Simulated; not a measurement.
# B, a composed functional: a self-consistent calculation at fixed positions

Program: an electronic-structure code (development build), plane waves with its own PAW datasets. The system is an isolated atom, molecule or cluster in a periodic box.

## Input

Lengths are in Å, energies in eV and positions fractional. Keys for the starting density, mixing and convergence are left out.

```yaml
crystal:
  lattice:
    - [9.178068, 0.0, 0.0]
    - [0.0, 9.090502, 0.0]
    - [0.0, 0.0, 9.713024]
  atoms:
    - { symbol: B, position: [0.5, 0.5, 0.5], spin: 1.0 }
kpoints:
  mp_grid: { grid: [1, 1, 1], shift: [0.0, 0.0, 0.0] }
magnetization:
  spin_polarized: true
scf:
  occupations: { method: gaussian, width: 0.0709 }
hamiltonian:
  pseudopotentials: { kind: paw }
  xc: { exchange: { slater: 0.3, pbe: 0.7 }, correlation: pbe }
basis:
  ecutwfc: 420
```

## Result

- Free energy: -146.1159 eV per cell, -146.1159 eV per atom (its zero depends on the PAW datasets)
- Energy extrapolated to zero smearing: -146.1159 eV per cell
- Valence electrons: 3
- k-points at the start of the run: 1 (the crystal's symmetry wasn't imposed)
- Spin: collinear
- Total spin moment of the cell: about 1.0 μB

Electrons near each atom are the smooth valence density's integral over a sphere (radii in Å: B 1.15). The spheres may overlap, only waves up to 11 Å⁻¹ are summed, and the values aren't ionic charges. The spin moments are the program's own, from other spheres that don't overlap.

| Atom | Electrons | Spin moment, μB |
|---|---|---|
| B 1 | 1.88 | 1.00 |

Long-wave Fourier components of the smooth valence density, as its integral over the cell times exp(-iG·r), in electrons:

| h k l | d, Å | Re | Im |
|---|---|---|---|
| 0 0 1 | 9.713 | -2.69 | 0.00 |
| 1 0 0 | 9.178 | -2.69 | 0.00 |
| 0 1 0 | 9.091 | -2.69 | 0.00 |
| 1 0 1 | 6.671 | 2.34 | 0.00 |
| 1 0 -1 | 6.671 | 2.50 | 0.00 |
| 0 1 1 | 6.637 | 2.50 | 0.00 |
| 0 1 -1 | 6.637 | 2.33 | 0.00 |
| 1 1 0 | 6.459 | 2.48 | 0.00 |
| 1 -1 0 | 6.459 | 2.36 | 0.00 |
| 1 1 1 | 5.378 | -2.24 | 0.00 |
| 1 1 -1 | 5.378 | -2.23 | 0.00 |
| 1 -1 1 | 5.378 | -1.98 | 0.00 |
| 1 -1 -1 | 5.378 | -2.28 | 0.00 |
| 0 0 2 | 4.856 | 1.96 | 0.00 |

This state isn't known to be the ground state.
